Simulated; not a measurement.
# P2O7Cu2, a composed functional +U: a self-consistent calculation at fixed positions

Program: an electronic-structure code (development build), plane waves with its own PAW datasets. The cell is strained, with displaced atoms. It was generated, and needn't be a real material.

## Input

Lengths are in Å, energies in eV and positions fractional. Keys for the starting density, mixing and convergence are left out.

```yaml
crystal:
  lattice:
    - [3.406489, 4.107255, -0.019608]
    - [3.442655, -4.13767, -0.033469]
    - [1.516934, -0.013981, -4.314239]
  atoms:
    - { symbol: P, position: [0.186797, 0.202041, 0.105719] }
    - { symbol: P, position: [0.801096, 0.799303, 0.900554] }
    - { symbol: O, position: [0.009136, 0.996335, 0.98866] }
    - { symbol: O, position: [0.357353, 0.051917, 0.274228] }
    - { symbol: O, position: [0.964458, 0.647343, 0.727657] }
    - { symbol: O, position: [0.655645, 0.962192, 0.735937] }
    - { symbol: O, position: [0.047796, 0.347679, 0.270049] }
    - { symbol: O, position: [0.375706, 0.363566, 0.795131] }
    - { symbol: O, position: [0.613763, 0.630194, 0.202798] }
    - { symbol: Cu, position: [0.316269, 0.690139, 0.494307] }
    - { symbol: Cu, position: [0.691767, 0.323186, 0.49305] }
kpoints:
  mp_grid: { grid: [4, 4, 4], shift: [0.5, 0.5, 0.5] }
magnetization:
  spin_polarized: false
scf:
  occupations: { method: fermi_dirac }
  lower_state_search: "off"
hamiltonian:
  pseudopotentials: { kind: paw }
  xc: { exchange: r2scan, correlation: pbesol }
  hubbard:
    projectors: all-electron-ortho-atomic
    sites: [{ species: Cu, l: d, u_eff: 2.14 }]
basis:
  ecutwfc: 500
```

## Result

- Free energy: -18784.1081 eV per cell, -1707.6462 eV per atom (its zero depends on the PAW datasets)
- Energy extrapolated to zero smearing: -18784.0208 eV per cell
- Valence electrons: 90
- k-points at the start of the run: 32
- Spin: not polarised

Electrons near each atom are the smooth valence density's integral over a sphere (radii in Å: P 1.39, O 0.95, Cu 1.40). The spheres may overlap, only waves up to 11 Å⁻¹ are summed, and the values aren't ionic charges.

| Atom | Electrons |
|---|---|
| P 1 | 10.37 |
| P 2 | 10.25 |
| O 3 | 6.14 |
| O 4 | 5.92 |
| O 5 | 5.96 |
| O 6 | 6.01 |
| O 7 | 6.09 |
| O 8 | 5.97 |
| O 9 | 6.00 |
| Cu 10 | 18.76 |
| Cu 11 | 18.66 |

Eigenvalues of the Hubbard occupation matrices (for one spin):

- Cu 10 3d: 0.70 0.99 0.99 1.00 1.00
- Cu 11 3d: 0.72 0.99 0.99 1.00 1.00

Long-wave Fourier components of the smooth valence density, as its integral over the cell times exp(-iG·r), in electrons:

| h k l | d, Å | Re | Im |
|---|---|---|---|
| 0 1 0 | 5.095 | -9.60 | -0.05 |
| 1 0 0 | 5.059 | -9.22 | -0.33 |
| 0 0 1 | 4.302 | -22.7 | -0.91 |
| 1 -1 0 | 4.122 | -9.07 | -0.26 |
| 0 1 1 | 3.837 | 10.1 | 0.79 |
| 1 0 1 | 3.812 | 9.01 | 1.04 |
| 1 1 0 | 3.222 | 16.6 | -1.45 |
| 1 1 1 | 3.140 | -46.4 | 1.06 |
| 1 -1 -1 | 2.981 | 29.2 | -0.17 |
| 1 -1 1 | 2.972 | 30.6 | 1.06 |
| 0 1 -1 | 2.921 | 19.6 | -1.21 |
| 1 0 -1 | 2.919 | 18.7 | -1.45 |
| 0 2 0 | 2.547 | -12.0 | 1.06 |
| 1 -2 0 | 2.534 | 19.9 | 1.41 |

This state isn't known to be the ground state.
